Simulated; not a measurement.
# RuO3Pb, r2SCAN +U with spin-orbit coupling: a self-consistent calculation at fixed positions

Program: an electronic-structure code (development build), plane waves with its own PAW datasets. The cell is a known structure type with other elements put in, at an estimated volume, with no exact symmetry. It was generated, and needn't be a real material.

## Input

Lengths are in Å, energies in eV and positions fractional. Keys for the starting density, mixing and convergence are left out.

```yaml
crystal:
  lattice:
    - [3.95011903, 0.0, 0.0]
    - [0.0, 3.95011903, 0.0]
    - [0.0, 0.0, 3.95011903]
  atoms:
    - { symbol: Ru, position: [0.005321788, 0.016905396, 0.026371175] }
    - { symbol: O, position: [0.487378258, 0.011370304, 0.993987466] }
    - { symbol: O, position: [0.979164134, 0.512957996, 0.996001407] }
    - { symbol: O, position: [0.97822244, 0.988463592, 0.496896467] }
    - { symbol: Pb, position: [0.492897975, 0.475636757, 0.528386433] }
kpoints:
  mp_grid: { grid: [5, 5, 5], shift: [0.0, 0.0, 0.0] }
magnetization:
  noncollinear: true
  spin_orbit: true
scf:
  occupations: { method: fermi_dirac, width: 0.0187 }
hamiltonian:
  pseudopotentials: { kind: paw_fr }
  xc: r2scan
  hubbard:
    projectors: all-electron-ortho-atomic
    sites: [{ species: Ru, l: d, u: 2.21, j: 0.74 }]
basis:
  ecutwfc: 500
```

## Result

- Free energy: -19472.8823 eV per cell, -3894.5765 eV per atom (its zero depends on the PAW datasets)
- Energy extrapolated to zero smearing: -19472.8796 eV per cell
- Valence electrons: 48
- k-points at the start of the run: 63
- Spin: spinor wavefunctions, with every site's spin moment under 0.01 μB

Electrons near each atom are the smooth valence density's integral over a sphere (radii in Å: Ru 1.40, O 0.95, Pb 1.40). The spheres may overlap, only waves up to 11 Å⁻¹ are summed, and the values aren't ionic charges.

| Atom | Electrons |
|---|---|
| Ru 1 | 15.87 |
| O 2 | 5.73 |
| O 3 | 5.72 |
| O 4 | 5.73 |
| Pb 5 | 11.77 |

Eigenvalues of the Hubbard occupation matrices (spin and orbital together):

- Ru 1 4d: 0.38 0.38 0.39 0.39 0.68 0.68 0.84 0.84 0.88 0.88

Long-wave Fourier components of the smooth valence density, as the integral over the cell of the density times exp(-iG·r), in electrons:

| h k l | d, Å | Re | Im |
|---|---|---|---|
| 0 0 1 | 3.950 | 7.31 | -0.04 |
| 0 1 0 | 3.950 | 7.33 | -2.21 |
| 1 0 0 | 3.950 | 7.24 | 0.15 |
| 0 1 1 | 2.793 | 11.2 | -2.87 |
| 0 1 -1 | 2.793 | 11.1 | 2.52 |
| 1 0 1 | 2.793 | 11.3 | -3.18 |
| 1 0 -1 | 2.793 | 11.3 | 2.47 |
| 1 1 0 | 2.793 | 11.2 | 0.74 |
| 1 -1 0 | 2.793 | 11.6 | -1.36 |
| 1 1 1 | 2.281 | -9.17 | -3.51 |
| 1 1 -1 | 2.281 | -8.49 | -2.42 |
| 1 -1 1 | 2.281 | -8.58 | -1.00 |
| 1 -1 -1 | 2.281 | -9.04 | 0.09 |
| 0 0 2 | 1.975 | 18.1 | -2.80 |

A later search on this cell and these settings reached a state 104 meV per atom lower, so the state above isn't the ground state.
